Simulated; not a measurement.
# ErRh3Si2, LDA: a self-consistent calculation at fixed positions

Program: an electronic-structure code (development build), plane waves with its own PAW datasets. The cell is a known structure type with other elements put in, at an estimated volume. It was generated, and needn't be a real material.

## Input

Lengths are in Å, energies in eV and positions fractional. Keys for the starting density, mixing and convergence are left out.

```yaml
crystal:
  lattice:
    - [2.912652, 5.028375, 0.0]
    - [2.912652, -5.028375, 0.0]
    - [0.02057, 0.0, -3.367043]
  atoms:
    - { symbol: Er, position: [0.0, 0.0, 0.0] }
    - { symbol: Rh, position: [0.5, 0.5, 0.5] }
    - { symbol: Rh, position: [0.5, 0.0, 0.5] }
    - { symbol: Rh, position: [0.0, 0.5, 0.5] }
    - { symbol: Si, position: [0.336, 0.664, 0.0] }
    - { symbol: Si, position: [0.664, 0.336, 0.0] }
kpoints:
  mp_grid: { grid: [4, 4, 5], shift: [0.0, 0.0, 0.5] }
magnetization:
  spin_polarized: false
scf:
  occupations: { method: fermi_dirac }
  lower_state_search: "off"
hamiltonian:
  pseudopotentials: { kind: paw }
  xc: lda
basis:
  ecutwfc: 420
```

## Result

- Free energy: -31920.5713 eV per cell, -5320.0952 eV per atom (its zero depends on the PAW datasets)
- Energy extrapolated to zero smearing: -31920.2508 eV per cell
- Valence electrons: 81
- k-points at the start of the run: 27
- Spin: not polarised

Electrons near each atom are the smooth valence density's integral over a sphere (radii in Å: Er 1.40, Rh 1.40, Si 1.40). The spheres may overlap, only waves up to 11 Å⁻¹ are summed, and the values aren't ionic charges.

| Atom | Electrons |
|---|---|
| Er 1 | 19.92 |
| Rh 2 | 16.61 |
| Rh 3 | 16.55 |
| Rh 4 | 16.55 |
| Si 5 | 4.05 |
| Si 6 | 4.05 |

Long-wave Fourier components of the smooth valence density, as the integral over the cell of the density times exp(-iG·r), in electrons:

| h k l | d, Å | Re | Im |
|---|---|---|---|
| 0 1 0 | 5.041 | 1.57 | 0.00 |
| 1 0 0 | 5.041 | 1.57 | 0.00 |
| 1 -1 0 | 5.028 | 1.79 | 0.00 |
| 0 0 1 | 3.367 | -16.7 | 0.00 |
| 1 1 0 | 2.913 | 5.62 | 0.00 |
| 1 -2 0 | 2.905 | 5.61 | 0.00 |
| 2 -1 0 | 2.905 | 5.61 | 0.00 |
| 0 1 1 | 2.807 | 23.1 | 0.00 |
| 1 0 1 | 2.807 | 23.1 | 0.00 |
| 1 -1 1 | 2.798 | 23.1 | 0.00 |
| 1 -1 -1 | 2.798 | 23.1 | 0.00 |
| 0 1 -1 | 2.793 | 23.0 | 0.00 |
| 1 0 -1 | 2.793 | 23.0 | 0.00 |
| 0 2 0 | 2.520 | 39.4 | 0.00 |

This state isn't known to be the ground state. Spin polarisation was switched off, and a magnetic state may lie much lower.
